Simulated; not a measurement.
# Os2Cr6, a composed functional: a self-consistent calculation at fixed positions

Program: an electronic-structure code (development build), plane waves with its own PAW datasets. The cell is strained, with displaced atoms. It was generated, and needn't be a real material.

## Input

Lengths are in Å, energies in eV and positions fractional. Keys for the starting density, mixing and convergence are left out.

```yaml
crystal:
  lattice:
    - [4.598258, -0.003908, -0.00957]
    - [-0.003908, 4.569277, -0.012831]
    - [-0.00957, -0.012831, 4.590546]
  atoms:
    - { symbol: Os, position: [0.004733, 0.99006, 0.002282] }
    - { symbol: Os, position: [0.548231, 0.538491, 0.527312] }
    - { symbol: Cr, position: [0.231435, 0.038703, 0.513366] }
    - { symbol: Cr, position: [0.545973, 0.757949, 0.994001] }
    - { symbol: Cr, position: [0.732884, 0.986661, 0.500863] }
    - { symbol: Cr, position: [0.470875, 0.227045, 0.016281] }
    - { symbol: Cr, position: [0.989559, 0.521446, 0.728585] }
    - { symbol: Cr, position: [0.987428, 0.49408, 0.242045] }
kpoints:
  mp_grid: { grid: [4, 4, 4], shift: [0.0, 0.0, 0.0] }
magnetization:
  spin_polarized: false
scf:
  occupations: { method: fermi_dirac }
  lower_state_search: "off"
hamiltonian:
  pseudopotentials: { kind: paw }
  xc: { exchange: { slater: 0.41, rpbe: 0.59 }, correlation: pbe }
basis:
  ecutwfc: 420
```

## Result

- Free energy: -42578.2764 eV per cell, -5322.2846 eV per atom (its zero depends on the PAW datasets)
- Energy extrapolated to zero smearing: -42578.1296 eV per cell
- Valence electrons: 116
- k-points at the start of the run: 36
- Spin: not polarised

Electrons near each atom are the smooth valence density's integral over a sphere (radii in Å: Os 1.40, Cr 1.40). The spheres may overlap, only waves up to 11 Å⁻¹ are summed, and the values aren't ionic charges.

| Atom | Electrons |
|---|---|
| Os 1 | 15.40 |
| Os 2 | 15.52 |
| Cr 3 | 14.03 |
| Cr 4 | 14.36 |
| Cr 5 | 14.38 |
| Cr 6 | 14.06 |
| Cr 7 | 14.36 |
| Cr 8 | 14.14 |

Long-wave Fourier components of the smooth valence density, as its integral over the cell times exp(-iG·r), in electrons:

| h k l | d, Å | Re | Im |
|---|---|---|---|
| 1 0 0 | 4.598 | 1.30 | 6.25 |
| 0 0 1 | 4.590 | -0.83 | 2.14 |
| 0 1 0 | 4.569 | 2.32 | 3.16 |
| 1 0 -1 | 3.256 | -1.20 | -1.18 |
| 0 1 -1 | 3.248 | 5.73 | 0.66 |
| 1 -1 0 | 3.244 | 5.90 | -3.55 |
| 1 0 1 | 3.242 | -1.01 | -3.33 |
| 1 1 0 | 3.238 | -11.2 | -5.33 |
| 0 1 1 | 3.229 | -0.84 | -1.09 |
| 1 1 -1 | 2.655 | -1.86 | 3.10 |
| 1 -1 1 | 2.651 | 1.19 | 0.95 |
| 1 -1 -1 | 2.648 | -0.52 | -2.60 |
| 1 1 1 | 2.638 | 0.02 | 5.34 |
| 2 0 0 | 2.299 | 25.4 | -6.69 |

This state isn't known to be the ground state.
